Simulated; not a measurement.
# OH2, r2SCAN50: a self-consistent calculation at fixed positions

Program: an electronic-structure code (development build), plane waves with its own PAW datasets. The system is an isolated atom, molecule or cluster in a periodic box.

## Input

Lengths are in Å, energies in eV and positions fractional. Keys for the starting density, mixing and convergence are left out.

```yaml
crystal:
  lattice:
    - [11.327844, 0.0, 0.0]
    - [0.0, 10.486042, 0.0]
    - [0.0, 0.0, 10.474061]
  atoms:
    - { symbol: O, position: [0.517622929, 0.526869313, 0.526328108] }
    - { symbol: H, position: [0.43797109, 0.49105959, 0.525046806] }
    - { symbol: H, position: [0.56202891, 0.473130687, 0.473671892] }
kpoints:
  mp_grid: { grid: [1, 1, 1], shift: [0, 0, 0] }
magnetization:
  spin_polarized: false
scf:
  occupations: { method: gaussian, width: 0.1045 }
hamiltonian:
  pseudopotentials: { kind: paw }
  xc: r2scan50
basis:
  ecutwfc: 500
```

## Result

- Free energy: -599.6815 eV per cell, -199.8938 eV per atom (its zero depends on the PAW datasets)
- Valence electrons: 8
- k-points at the start of the run: 1
- Spin: not polarised

Electrons near each atom are the smooth valence density's integral over a sphere (radii in Å: O 0.95, H 0.66). The spheres may overlap, only waves up to 11 Å⁻¹ are summed, and the values aren't ionic charges.

| Atom | Electrons |
|---|---|
| O 1 | 6.03 |
| H 2 | 1.03 |
| H 3 | 1.14 |

Long-wave Fourier components of the smooth valence density, as its integral over the cell times exp(-iG·r), in electrons:

| h k l | d, Å | Re | Im |
|---|---|---|---|
| 1 0 0 | 11.328 | -7.67 | 0.72 |
| 0 1 0 | 10.486 | -7.64 | 0.94 |
| 0 0 1 | 10.474 | -7.63 | 1.06 |
| 1 1 0 | 7.695 | 7.23 | -1.60 |
| 1 -1 0 | 7.695 | 7.41 | 0.24 |
| 1 0 1 | 7.690 | 7.25 | -1.71 |
| 1 0 -1 | 7.690 | 7.38 | 0.34 |
| 0 1 1 | 7.410 | 7.13 | -1.92 |
| 0 1 -1 | 7.410 | 7.45 | 0.11 |
| 1 1 1 | 6.201 | -6.69 | 2.48 |
| 1 1 -1 | 6.201 | -7.12 | 0.57 |
| 1 -1 1 | 6.201 | -7.18 | 0.77 |
| 1 -1 -1 | 6.201 | -6.98 | -1.24 |
| 2 0 0 | 5.664 | 6.76 | -1.32 |

This state isn't known to be the ground state.
